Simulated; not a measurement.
# O6V4, HSE06: a self-consistent calculation at fixed positions

Program: an electronic-structure code (development build), plane waves with its own PAW datasets. The cell is strained, with displaced atoms. It was generated, and needn't be a real material.

## Input

Lengths are in Å, energies in eV and positions fractional. Keys for the starting density, mixing and convergence are left out.

```yaml
crystal:
  lattice:
    - [4.31314238, 2.69860594, -0.00939142]
    - [4.17695593, -2.46445891, 0.00251437]
    - [5.50397676, 0.1627514, -4.69748269]
  atoms:
    - { symbol: O, position: [0.19567947, 0.50492109, 0.24006511] }
    - { symbol: O, position: [0.49064974, 0.80758359, 0.25796778] }
    - { symbol: O, position: [0.8052984, 0.51095249, 0.749385] }
    - { symbol: O, position: [0.50465081, 0.19954643, 0.73810431] }
    - { symbol: O, position: [0.19440118, 0.80925379, 0.74721444] }
    - { symbol: O, position: [0.80427838, 0.18307085, 0.25231647] }
    - { symbol: V, position: [0.77124726, 0.77444559, 0.94854099] }
    - { symbol: V, position: [0.23324719, 0.22630192, 0.53994246] }
    - { symbol: V, position: [0.23072206, 0.23912124, 0.04088943] }
    - { symbol: V, position: [0.77484181, 0.76858325, 0.45193415] }
kpoints:
  mp_grid: { grid: [3, 3, 2], shift: [0, 0, 0] }
magnetization:
  spin_polarized: false
scf:
  occupations: { method: fermi_dirac }
hamiltonian:
  pseudopotentials: { kind: paw }
  xc: hse06
basis:
  ecutwfc: 420
```

## Result

The hybrid ran on the mesh above. Its free energy and density were then corrected to a 5×5×4 mesh, by adding the change that a PBE run showed between the two meshes.

- Free energy: -15045.9748 eV per cell, -1504.5975 eV per atom (its zero depends on the PAW datasets)
- Valence electrons: 88
- k-points at the start of the run: 10
- Spin: not polarised

Electrons near each atom are the smooth valence density's integral over a sphere (radii in Å: O 0.95, V 1.40). The spheres may overlap, only waves up to 11 Å⁻¹ are summed, and the values aren't ionic charges.

| Atom | Electrons |
|---|---|
| O 1 | 5.75 |
| O 2 | 5.73 |
| O 3 | 5.75 |
| O 4 | 5.74 |
| O 5 | 6.20 |
| O 6 | 6.19 |
| V 7 | 13.76 |
| V 8 | 14.10 |
| V 9 | 13.72 |
| V 10 | 14.27 |

Long-wave Fourier components of the smooth valence density, as its integral over the cell times exp(-iG·r), in electrons:

| h k l | d, Å | Re | Im |
|---|---|---|---|
| 0 0 1 | 4.693 | -0.61 | 0.16 |
| 1 0 1 | 4.283 | -0.38 | -0.30 |
| 1 1 1 | 4.095 | 0.23 | 0.42 |
| 0 1 1 | 4.093 | -1.00 | -0.16 |
| 1 0 0 | 3.824 | 1.74 | -0.24 |
| 0 1 0 | 3.706 | 1.87 | 0.44 |
| 1 1 2 | 3.580 | -36.8 | -1.24 |
| 1 0 2 | 2.758 | -11.2 | -0.46 |
| 1 1 0 | 2.752 | -27.0 | 1.29 |
| 0 1 2 | 2.698 | -11.6 | -0.52 |
| 1 -1 0 | 2.579 | 17.9 | -0.17 |
| 2 1 2 | 2.536 | -6.04 | -0.17 |
| 1 2 2 | 2.423 | -6.71 | 0.05 |
| 1 0 -1 | 2.404 | 0.92 | -0.25 |

This state isn't known to be the ground state.
